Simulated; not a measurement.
# InNi2Sn, a composed functional: a self-consistent calculation at fixed positions

Program: an electronic-structure code (development build), plane waves with its own PAW datasets. The cell is a known structure type with other elements put in, then strained and with its atoms displaced. It was generated, and needn't be a real material.

## Input

Lengths are in Å, energies in eV and positions fractional. Keys for the starting density, mixing and convergence are left out.

```yaml
crystal:
  lattice:
    - [0.072114, 3.196708, 3.248814]
    - [3.238114, 0.059497, 3.261431]
    - [3.307053, 3.278263, -0.009441]
  atoms:
    - { symbol: In, position: [0.489166, 0.571548, 0.494189] }
    - { symbol: Ni, position: [0.699465, 0.778735, 0.716735] }
    - { symbol: Sn, position: [0.994743, 0.971785, 0.941057] }
    - { symbol: Ni, position: [0.233885, 0.244342, 0.243475] }
kpoints:
  mp_grid: { grid: [5, 5, 5], shift: [0.5, 0.0, 0.0] }
magnetization:
  spin_polarized: false
scf:
  occupations: { method: methfessel_paxton, width: 0.224 }
  lower_state_search: "off"
hamiltonian:
  pseudopotentials: { kind: paw }
  xc:
    exchange: { pbe: { weight: 1.0, kappa: 0.744, mu: 0.1067 } }
    correlation: pbe
basis:
  ecutwfc: 420
```

## Result

- Free energy: -23009.7107 eV per cell, -5752.4277 eV per atom (its zero depends on the PAW datasets)
- Energy extrapolated to zero smearing: -23009.7096 eV per cell
- Valence electrons: 63
- k-points at the start of the run: 63
- Spin: not polarised

Electrons near each atom are the smooth valence density's integral over a sphere (radii in Å: In 1.40, Ni 1.38, Sn 1.40). The spheres may overlap, only waves up to 11 Å⁻¹ are summed, and the values aren't ionic charges.

| Atom | Electrons |
|---|---|
| In 1 | 11.64 |
| Ni 2 | 17.53 |
| Sn 3 | 12.36 |
| Ni 4 | 17.52 |

Long-wave Fourier components of the smooth valence density, as its integral over the cell times exp(-iG·r), in electrons:

| h k l | d, Å | Re | Im |
|---|---|---|---|
| 0 0 1 | 3.797 | -2.48 | 2.86 |
| 1 1 1 | 3.782 | 2.08 | 8.99 |
| 0 1 0 | 3.689 | 4.62 | 5.28 |
| 1 0 0 | 3.670 | -2.46 | -0.96 |
| 1 1 0 | 3.260 | -12.0 | -5.10 |
| 0 1 1 | 3.234 | -13.4 | -0.20 |
| 1 0 1 | 3.205 | -10.2 | -4.86 |
| 1 1 2 | 2.328 | 30.6 | 12.1 |
| 1 2 1 | 2.297 | 31.2 | 4.60 |
| 1 0 -1 | 2.295 | 34.6 | 0.12 |
| 0 1 -1 | 2.293 | 33.4 | -8.29 |
| 2 1 1 | 2.278 | 30.6 | 12.3 |
| 1 -1 0 | 2.228 | 31.9 | 8.03 |
| 0 1 2 | 1.975 | 0.02 | 6.01 |

This state isn't known to be the ground state.
